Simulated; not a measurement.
# Zn2SrSb2, PBE: a self-consistent calculation at fixed positions

Program: an electronic-structure code (development build), plane waves with its own PAW datasets. The cell is a known structure type with other elements put in, at an estimated volume, with no exact symmetry. It was generated, and needn't be a real material.

## Input

Lengths are in Å, energies in eV and positions fractional. Keys for the starting density, mixing and convergence are left out.

```yaml
crystal:
  lattice:
    - [2.19633269, 3.81301587, 0.1496562]
    - [-2.23576539, 3.83578244, 0.14854188]
    - [0.00191055, 0.29520501, 7.79351909]
  atoms:
    - { symbol: Zn, position: [0.349634, 0.342406, 0.648978], spin: 0.2 }
    - { symbol: Zn, position: [0.698213, 0.683218, 0.370443], spin: 0.2 }
    - { symbol: Sr, position: [0.992772, 0.954639, 0.991303], spin: 0.2 }
    - { symbol: Sb, position: [0.346371, 0.324157, 0.267153], spin: 0.2 }
    - { symbol: Sb, position: [0.688201, 0.654485, 0.726757], spin: 0.2 }
kpoints:
  mp_grid: { grid: [5, 5, 3], shift: [0.5, 0.5, 0.5] }
magnetization:
  spin_polarized: true
scf:
  occupations: { method: fermi_dirac, width: 0.083 }
hamiltonian:
  pseudopotentials: { kind: paw }
  xc: pbe
basis:
  ecutwfc: 420
total_charge: -1.0
```

## Result

- Free energy: -23143.5127 eV per cell, -4628.7025 eV per atom (its zero depends on the PAW datasets)
- Energy extrapolated to zero smearing: -23143.4839 eV per cell
- Valence electrons: 65
- k-points at the start of the run: 38
- Spin: collinear, with every site's spin moment under 0.01 μB

Electrons near each atom are the smooth valence density's integral over a sphere (radii in Å: Zn 1.40, Sr 1.40, Sb 1.40). The spheres may overlap, only waves up to 11 Å⁻¹ are summed, and the values aren't ionic charges.

| Atom | Electrons |
|---|---|
| Zn 1 | 11.36 |
| Zn 2 | 11.36 |
| Sr 3 | 8.16 |
| Sb 4 | 13.36 |
| Sb 5 | 13.40 |

Long-wave Fourier components of the smooth valence density, as its integral over the cell times exp(-iG·r), in electrons:

| h k l | d, Å | Re | Im |
|---|---|---|---|
| 0 0 1 | 7.776 | -9.25 | 1.27 |
| 0 0 2 | 3.888 | -18.2 | 0.29 |
| 0 1 0 | 3.850 | -14.2 | 1.65 |
| 1 1 0 | 3.816 | -15.7 | 4.80 |
| 1 0 0 | 3.816 | -12.7 | 2.65 |
| 1 1 1 | 3.535 | 18.7 | 3.12 |
| 0 1 1 | 3.503 | 6.97 | -2.06 |
| 1 0 1 | 3.480 | 6.51 | -1.72 |
| 0 1 -1 | 3.400 | 16.5 | 2.19 |
| 1 0 -1 | 3.373 | 16.3 | -1.75 |
| 1 1 -1 | 3.326 | 7.20 | -0.62 |
| 1 1 2 | 2.834 | 22.7 | -3.39 |
| 0 1 2 | 2.789 | 3.30 | 5.39 |
| 1 0 2 | 2.778 | 3.11 | 3.28 |

This state isn't known to be the ground state.
